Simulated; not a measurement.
# O9P3KNi, PBE: a self-consistent calculation at fixed positions

Program: an electronic-structure code (development build), plane waves with its own PAW datasets. The cell is strained, with displaced atoms. It was generated, and needn't be a real material.

## Input

Lengths are in Å, energies in eV and positions fractional. Keys for the starting density, mixing and convergence are left out.

```yaml
crystal:
  lattice:
    - [5.06908, 2.919209, 2.393333]
    - [-5.057005, 2.954607, 2.322755]
    - [0.036693, -5.857999, 2.33822]
  atoms:
    - { symbol: O, position: [0.630612, 0.894991, 0.937706] }
    - { symbol: O, position: [0.941202, 0.643532, 0.904291] }
    - { symbol: O, position: [0.899341, 0.941504, 0.637844] }
    - { symbol: P, position: [0.46958, 0.028901, 0.890559] }
    - { symbol: P, position: [0.903417, 0.473719, 0.01572] }
    - { symbol: P, position: [0.035527, 0.897826, 0.47841] }
    - { symbol: O, position: [0.268961, 0.860542, 0.60831] }
    - { symbol: O, position: [0.623172, 0.282561, 0.872272] }
    - { symbol: O, position: [0.859361, 0.615567, 0.269867] }
    - { symbol: K, position: [0.498324, 0.499781, 0.496005] }
    - { symbol: O, position: [0.36779, 0.106998, 0.074003] }
    - { symbol: O, position: [0.071118, 0.370961, 0.103748] }
    - { symbol: O, position: [0.109651, 0.060901, 0.373889] }
    - { symbol: Ni, position: [0.007225, 0.001851, 0.999346] }
kpoints:
  mp_grid: { grid: [3, 4, 4], shift: [0.0, 0.0, 0.5] }
magnetization:
  spin_polarized: false
scf:
  occupations: { method: fermi_dirac }
  lower_state_search: "off"
hamiltonian:
  pseudopotentials: { kind: paw }
  xc: pbe
basis:
  ecutwfc: 420
```

## Result

- Free energy: -14755.4600 eV per cell, -1053.9614 eV per atom (its zero depends on the PAW datasets)
- Energy extrapolated to zero smearing: -14755.3244 eV per cell
- Valence electrons: 96
- k-points at the start of the run: 24
- Spin: not polarised

Electrons near each atom are the smooth valence density's integral over a sphere (radii in Å: O 0.95, P 1.39, K 1.40, Ni 1.38). The spheres may overlap, only waves up to 11 Å⁻¹ are summed, and the values aren't ionic charges.

| Atom | Electrons |
|---|---|
| O 1 | 5.86 |
| O 2 | 5.97 |
| O 3 | 5.89 |
| P 4 | 8.94 |
| P 5 | 9.54 |
| P 6 | 9.78 |
| O 7 | 5.99 |
| O 8 | 5.96 |
| O 9 | 5.90 |
| K 10 | 7.83 |
| O 11 | 5.89 |
| O 12 | 5.94 |
| O 13 | 6.00 |
| Ni 14 | 17.48 |

Long-wave Fourier components of the smooth valence density, as the integral over the cell of the density times exp(-iG·r), in electrons:

| h k l | d, Å | Re | Im |
|---|---|---|---|
| 1 0 0 | 5.530 | 22.1 | 1.76 |
| 0 0 1 | 5.490 | 22.1 | 2.79 |
| 0 1 0 | 5.478 | 21.7 | 3.39 |
| 0 1 -1 | 5.089 | 17.2 | -17.7 |
| 1 -1 0 | 5.063 | 18.3 | -18.5 |
| 1 0 -1 | 5.058 | 18.5 | 16.3 |
| 1 -1 1 | 3.750 | -5.46 | -6.18 |
| 1 1 -1 | 3.739 | -5.54 | -6.95 |
| 1 -1 -1 | 3.694 | -3.93 | 5.31 |
| 1 0 1 | 3.285 | 6.61 | -0.44 |
| 1 1 0 | 3.279 | 7.30 | -2.27 |
| 0 1 1 | 3.255 | 5.97 | -1.28 |
| 2 -1 0 | 3.014 | 15.6 | -1.06 |
| 0 1 -2 | 3.012 | 14.7 | 1.31 |

This state isn't known to be the ground state. Spin polarisation was switched off, and a magnetic state may lie much lower.
